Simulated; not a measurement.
# Cs2InAgCl6, PBE: a self-consistent calculation at fixed positions

Program: an electronic-structure code (development build), plane waves with its own PAW datasets. The cell is strained, with displaced atoms. It was generated, and needn't be a real material.

## Input

Lengths are in Å, energies in eV and positions fractional. Keys for the starting density, mixing and convergence are left out.

```yaml
crystal:
  lattice:
    - [-0.006309, 5.309045, 5.266227]
    - [5.267524, -0.046314, 5.306232]
    - [5.174793, 5.256319, 0.046417]
  atoms:
    - { symbol: Cs, position: [0.24612, 0.241155, 0.266565] }
    - { symbol: Cs, position: [0.750891, 0.736401, 0.72714] }
    - { symbol: In, position: [0.009796, 0.971407, 0.032834] }
    - { symbol: Ag, position: [0.496978, 0.491443, 0.485483] }
    - { symbol: Cl, position: [0.777208, 0.244705, 0.23133] }
    - { symbol: Cl, position: [0.244806, 0.735963, 0.264376] }
    - { symbol: Cl, position: [0.235636, 0.758024, 0.736375] }
    - { symbol: Cl, position: [0.774026, 0.262808, 0.75341] }
    - { symbol: Cl, position: [0.232602, 0.258003, 0.743766] }
    - { symbol: Cl, position: [0.726952, 0.781979, 0.240023] }
kpoints:
  mp_grid: { grid: [3, 3, 3], shift: [0.5, 0.5, 0.0] }
magnetization:
  spin_polarized: false
scf:
  occupations: { method: fermi_dirac }
  lower_state_search: "off"
hamiltonian:
  pseudopotentials: { kind: paw }
  xc: pbe
basis:
  ecutwfc: 420
```

## Result

- Free energy: -31020.3434 eV per cell, -3102.0343 eV per atom (its zero depends on the PAW datasets)
- Energy extrapolated to zero smearing: -31020.3430 eV per cell
- Valence electrons: 92
- k-points at the start of the run: 14
- Spin: not polarised

Electrons near each atom are the smooth valence density's integral over a sphere (radii in Å: Cs 1.40, In 1.40, Ag 1.40, Cl 1.28). The spheres may overlap, only waves up to 11 Å⁻¹ are summed, and the values aren't ionic charges.

| Atom | Electrons |
|---|---|
| Cs 1 | 6.68 |
| Cs 2 | 6.69 |
| In 3 | 11.30 |
| Ag 4 | 17.90 |
| Cl 5 | 6.24 |
| Cl 6 | 6.26 |
| Cl 7 | 6.19 |
| Cl 8 | 6.19 |
| Cl 9 | 6.21 |
| Cl 10 | 6.22 |

Long-wave Fourier components of the smooth valence density, as its integral over the cell times exp(-iG·r), in electrons:

| h k l | d, Å | Re | Im |
|---|---|---|---|
| 0 1 0 | 6.148 | -5.98 | 0.79 |
| 1 0 0 | 6.085 | -3.38 | -1.10 |
| 1 1 1 | 6.076 | -2.84 | -3.67 |
| 0 0 1 | 6.004 | -7.88 | -3.58 |
| 1 0 1 | 5.305 | 25.4 | 2.72 |
| 1 1 0 | 5.263 | 25.7 | 0.26 |
| 0 1 1 | 5.223 | 25.9 | -1.48 |
| 1 -1 0 | 3.757 | 22.2 | -0.01 |
| 2 1 1 | 3.739 | 22.4 | 2.24 |
| 1 2 1 | 3.738 | 21.8 | 4.67 |
| 0 1 -1 | 3.733 | 22.0 | 3.27 |
| 1 1 2 | 3.687 | 21.4 | 3.09 |
| 1 0 -1 | 3.677 | 22.2 | 0.68 |
| 1 -1 1 | 3.212 | -4.58 | -3.85 |

This state isn't known to be the ground state.
